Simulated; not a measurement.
# Sm2P2, r2SCAN: a self-consistent calculation at fixed positions

Program: an electronic-structure code (development build), plane waves with its own PAW datasets. The cell is a slab in vacuum. It was generated, and needn't be a real material.

## Input

Lengths are in Å, energies in eV and positions fractional. Keys for the starting density, mixing and convergence are left out.

```yaml
crystal:
  lattice:
    - [4.150645, 0.0, 0.0]
    - [-2.073569, 3.548661, 0.0]
    - [0.0, 0.0, 22.04649443]
  atoms:
    - { symbol: Sm, position: [0.271336, 0.752239, 0.45992186] }
    - { symbol: Sm, position: [0.637007, 0.458817, 0.61445118] }
    - { symbol: P, position: [0.589939, 0.431798, 0.38554882] }
    - { symbol: P, position: [0.972684, 0.143753, 0.53429157] }
kpoints:
  mp_grid: { grid: [5, 5, 1], shift: [0.0, 0.0, 0.0] }
magnetization:
  spin_polarized: false
scf:
  occupations: { method: fermi_dirac }
hamiltonian:
  pseudopotentials: { kind: paw }
  xc: r2scan
efield:
  axis: 3
  dipole_correction: true
  amplitude: 0.145
basis:
  ecutwfc: 500
```

## Result

- Free energy: -18026.7330 eV per cell, -4506.6833 eV per atom (its zero depends on the PAW datasets)
- Energy extrapolated to zero smearing: -18026.5559 eV per cell
- Valence electrons: 42
- k-points at the start of the run: 13
- Spin: not polarised

Electrons near each atom are the smooth valence density's integral over a sphere (radii in Å: Sm 1.40, P 1.39). The spheres may overlap, only waves up to 11 Å⁻¹ are summed, and the values aren't ionic charges.

| Atom | Electrons |
|---|---|
| Sm 1 | 13.67 |
| Sm 2 | 13.65 |
| P 3 | 4.14 |
| P 4 | 4.56 |

Long-wave Fourier components of the smooth valence density, as its integral over the cell times exp(-iG·r), in electrons:

| h k l | d, Å | Re | Im |
|---|---|---|---|
| 0 0 1 | 22.047 | -35.6 | 4.18 |
| 0 0 2 | 11.023 | 20.1 | -4.94 |
| 0 0 3 | 7.349 | -3.65 | 1.20 |
| 0 0 4 | 5.512 | -6.58 | 5.37 |
| 0 0 5 | 4.409 | 8.24 | -11.7 |
| 0 0 6 | 3.674 | -3.87 | 14.9 |
| 1 0 0 | 3.584 | -7.41 | -0.58 |
| 1 -1 0 | 3.582 | -3.01 | -7.58 |
| 0 1 0 | 3.549 | -10.1 | 4.39 |
| 1 0 1 | 3.537 | -1.38 | 0.38 |
| 1 0 -1 | 3.537 | 12.0 | 4.52 |
| 1 -1 1 | 3.536 | 8.51 | 9.65 |
| 1 -1 -1 | 3.536 | -0.28 | 0.23 |
| 0 1 1 | 3.504 | 11.1 | -9.56 |

This state isn't known to be the ground state.
